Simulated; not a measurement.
# Rh4Ru2, r2SCAN: a self-consistent calculation at fixed positions

Program: an electronic-structure code (development build), plane waves with its own PAW datasets. The cell is a known structure type with other elements put in, at an estimated volume. It was generated, and needn't be a real material.

## Input

Lengths are in Å, energies in eV and positions fractional. Keys for the starting density, mixing and convergence are left out.

```yaml
crystal:
  lattice:
    - [-2.67432559, 2.67432559, 2.38299187]
    - [2.67432559, -2.67432559, 2.38299187]
    - [2.67432559, 2.67432559, -2.38299187]
  atoms:
    - { symbol: Rh, position: [0.665, 0.165, 0.83], spin: 1.0 }
    - { symbol: Rh, position: [0.165, 0.335, 0.5], spin: 1.0 }
    - { symbol: Rh, position: [0.335, 0.835, 0.17], spin: 1.0 }
    - { symbol: Rh, position: [0.835, 0.665, 0.5], spin: 1.0 }
    - { symbol: Ru, position: [0.25, 0.25, 0.0], spin: 2.0 }
    - { symbol: Ru, position: [0.75, 0.75, 0.0], spin: 2.0 }
kpoints:
  mp_grid: { grid: [5, 5, 5], shift: [0.0, 0.0, 0.0] }
magnetization:
  spin_polarized: true
scf:
  occupations: { method: fermi_dirac, width: 0.0749 }
hamiltonian:
  pseudopotentials: { kind: paw }
  xc: r2scan
basis:
  ecutwfc: 500
```

## Result

- Free energy: -37433.0966 eV per cell, -6238.8494 eV per atom (its zero depends on the PAW datasets)
- Energy extrapolated to zero smearing: -37433.0461 eV per cell
- Valence electrons: 100
- k-points at the start of the run: 18
- Spin: collinear, with every site's spin moment under 0.01 μB

Electrons near each atom are the smooth valence density's integral over a sphere (radii in Å: Rh 1.40, Ru 1.40). The spheres may overlap, only waves up to 11 Å⁻¹ are summed, and the values aren't ionic charges.

| Atom | Electrons |
|---|---|
| Rh 1 | 17.26 |
| Rh 2 | 17.26 |
| Rh 3 | 17.26 |
| Rh 4 | 17.26 |
| Ru 5 | 16.95 |
| Ru 6 | 16.95 |

Long-wave Fourier components of the smooth valence density, as its integral over the cell times exp(-iG·r), in electrons:

| h k l | d, Å | Re | Im |
|---|---|---|---|
| 1 -1 0 | 3.782 | 9.96 | 0.00 |
| 0 0 1 | 3.782 | 9.96 | 0.00 |
| 1 -1 -1 | 2.674 | -1.42 | 0.00 |
| 1 -1 1 | 2.674 | -1.42 | 0.00 |
| 1 1 -1 | 2.383 | 18.9 | 0.00 |
| 2 -1 -1 | 2.138 | -22.3 | 0.00 |
| 1 -2 0 | 2.138 | -22.3 | 0.00 |
| 1 -2 1 | 2.138 | 22.3 | 0.00 |
| 2 -1 0 | 2.138 | 22.3 | 0.00 |
| 0 1 -2 | 2.138 | -22.3 | 0.00 |
| 1 0 -2 | 2.138 | 22.3 | 0.00 |
| 0 1 1 | 2.138 | 22.3 | 0.00 |
| 1 0 1 | 2.138 | -22.3 | 0.00 |
| 2 0 -1 | 2.016 | -18.7 | 0.00 |

This state isn't known to be the ground state.
